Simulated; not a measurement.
# Si2Pt2Au2, PBE with spin-orbit coupling: a self-consistent calculation at fixed positions

Program: an electronic-structure code (development build), plane waves with its own PAW datasets. The cell is a known structure type with other elements put in, at an estimated volume. It was generated, and needn't be a real material.

## Input

Lengths are in Å, energies in eV and positions fractional. Keys for the starting density, mixing and convergence are left out.

```yaml
crystal:
  lattice:
    - [-2.117993, 3.382913, 3.647361]
    - [4.235987, 0.0, 0.0]
    - [2.117993, 3.382913, -3.647361]
  atoms:
    - { symbol: Si, position: [0.656, 0.341, 0.974] }
    - { symbol: Si, position: [0.026, 0.341, 0.344] }
    - { symbol: Pt, position: [0.2275, 0.0057, 0.2161] }
    - { symbol: Pt, position: [0.7839, 0.0057, 0.7725] }
    - { symbol: Au, position: [0.6371, 0.6371, 0.3629] }
    - { symbol: Au, position: [0.2077, 0.7077, 0.7923] }
kpoints:
  mp_grid: { grid: [4, 5, 4], shift: [0.0, 0.0, 0.0] }
magnetization:
  noncollinear: true
  spin_orbit: true
scf:
  occupations: { method: fermi_dirac, width: 0.0285 }
hamiltonian:
  pseudopotentials: { kind: paw_fr }
  xc: pbe
basis:
  ecutwfc: 420
```

## Result

- Free energy: -52761.3076 eV per cell, -8793.5513 eV per atom (its zero depends on the PAW datasets)
- Energy extrapolated to zero smearing: -52761.3046 eV per cell
- Valence electrons: 82
- k-points at the start of the run: 27
- Spin: spinor wavefunctions, with every site's spin moment under 0.01 μB

Electrons near each atom are the smooth valence density's integral over a sphere (radii in Å: Si 1.40, Pt 1.40, Au 1.40). The spheres may overlap, only waves up to 11 Å⁻¹ are summed, and the values aren't ionic charges.

| Atom | Electrons |
|---|---|
| Si 1 | 3.46 |
| Si 2 | 3.46 |
| Pt 3 | 17.00 |
| Pt 4 | 17.00 |
| Au 5 | 17.72 |
| Au 6 | 17.71 |

Long-wave Fourier components of the smooth valence density, as its integral over the cell times exp(-iG·r), in electrons:

| h k l | d, Å | Re | Im |
|---|---|---|---|
| 0 0 1 | 4.961 | 0.16 | 1.80 |
| 1 0 0 | 4.961 | 0.16 | -1.80 |
| 1 -1 -1 | 3.663 | 11.2 | 19.7 |
| 0 1 0 | 3.663 | 11.2 | 19.7 |
| 1 0 -1 | 3.647 | 10.2 | -19.1 |
| 0 1 1 | 3.590 | 3.13 | 0.00 |
| 1 -1 0 | 3.590 | 3.13 | 0.00 |
| 1 0 1 | 3.383 | 1.46 | 0.00 |
| 0 1 -1 | 2.559 | 10.4 | -5.42 |
| 1 1 0 | 2.559 | 10.4 | -5.42 |
| 1 -1 -2 | 2.559 | 10.4 | -5.43 |
| 2 -1 -1 | 2.559 | 10.4 | -5.43 |
| 0 1 2 | 2.485 | -24.9 | -17.6 |
| 1 1 1 | 2.485 | -24.9 | 17.7 |

This state isn't known to be the ground state.
